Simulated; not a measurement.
# Re, r2SCAN: a self-consistent calculation at fixed positions

Program: an electronic-structure code (development build), plane waves with its own PAW datasets. The system is an isolated atom, molecule or cluster in a periodic box.

## Input

Lengths are in Å, energies in eV and positions fractional. Keys for the starting density, mixing and convergence are left out.

```yaml
crystal:
  lattice:
    - [7.869496, 0.0, 0.0]
    - [0.0, 7.869496, 0.0]
    - [0.0, 0.0, 7.869496]
  atoms:
    - { symbol: Re, position: [0.5, 0.5, 0.5], spin: 5.0 }
kpoints:
  mp_grid: { grid: [1, 1, 1], shift: [0.0, 0.0, 0.0] }
magnetization:
  spin_polarized: true
scf:
  occupations: { method: fermi_dirac }
hamiltonian:
  pseudopotentials: { kind: paw }
  xc: r2scan
basis:
  ecutwfc: 500
```

## Result

- Free energy: -10873.3424 eV per cell, -10873.3424 eV per atom (its zero depends on the PAW datasets)
- Energy extrapolated to zero smearing: -10873.3424 eV per cell
- Valence electrons: 15
- k-points at the start of the run: 1
- Spin: collinear
- Total spin moment of the cell: about 5.0 μB

Electrons near each atom are the smooth valence density's integral over a sphere (radii in Å: Re 1.40). The spheres may overlap, only waves up to 11 Å⁻¹ are summed, and the values aren't ionic charges. The spin moments are the program's own, from other spheres that don't overlap.

| Atom | Electrons | Spin moment, μB |
|---|---|---|
| Re 1 | 12.91 | 5.02 |

Long-wave Fourier components of the smooth valence density, as its integral over the cell times exp(-iG·r), in electrons:

| h k l | d, Å | Re | Im |
|---|---|---|---|
| 0 0 1 | 7.870 | -13.5 | 0.00 |
| 0 1 0 | 7.870 | -13.5 | 0.00 |
| 1 0 0 | 7.870 | -13.5 | 0.00 |
| 0 1 1 | 5.565 | 12.2 | 0.00 |
| 0 1 -1 | 5.565 | 12.2 | 0.00 |
| 1 0 1 | 5.565 | 12.2 | 0.00 |
| 1 0 -1 | 5.565 | 12.2 | 0.00 |
| 1 1 0 | 5.565 | 12.2 | 0.00 |
| 1 -1 0 | 5.565 | 12.2 | 0.00 |
| 1 1 1 | 4.543 | -11.1 | 0.00 |
| 1 1 -1 | 4.543 | -11.1 | 0.00 |
| 1 -1 1 | 4.543 | -11.1 | 0.00 |
| 1 -1 -1 | 4.543 | -11.1 | 0.00 |
| 0 0 2 | 3.935 | 10.2 | 0.00 |

This state isn't known to be the ground state.
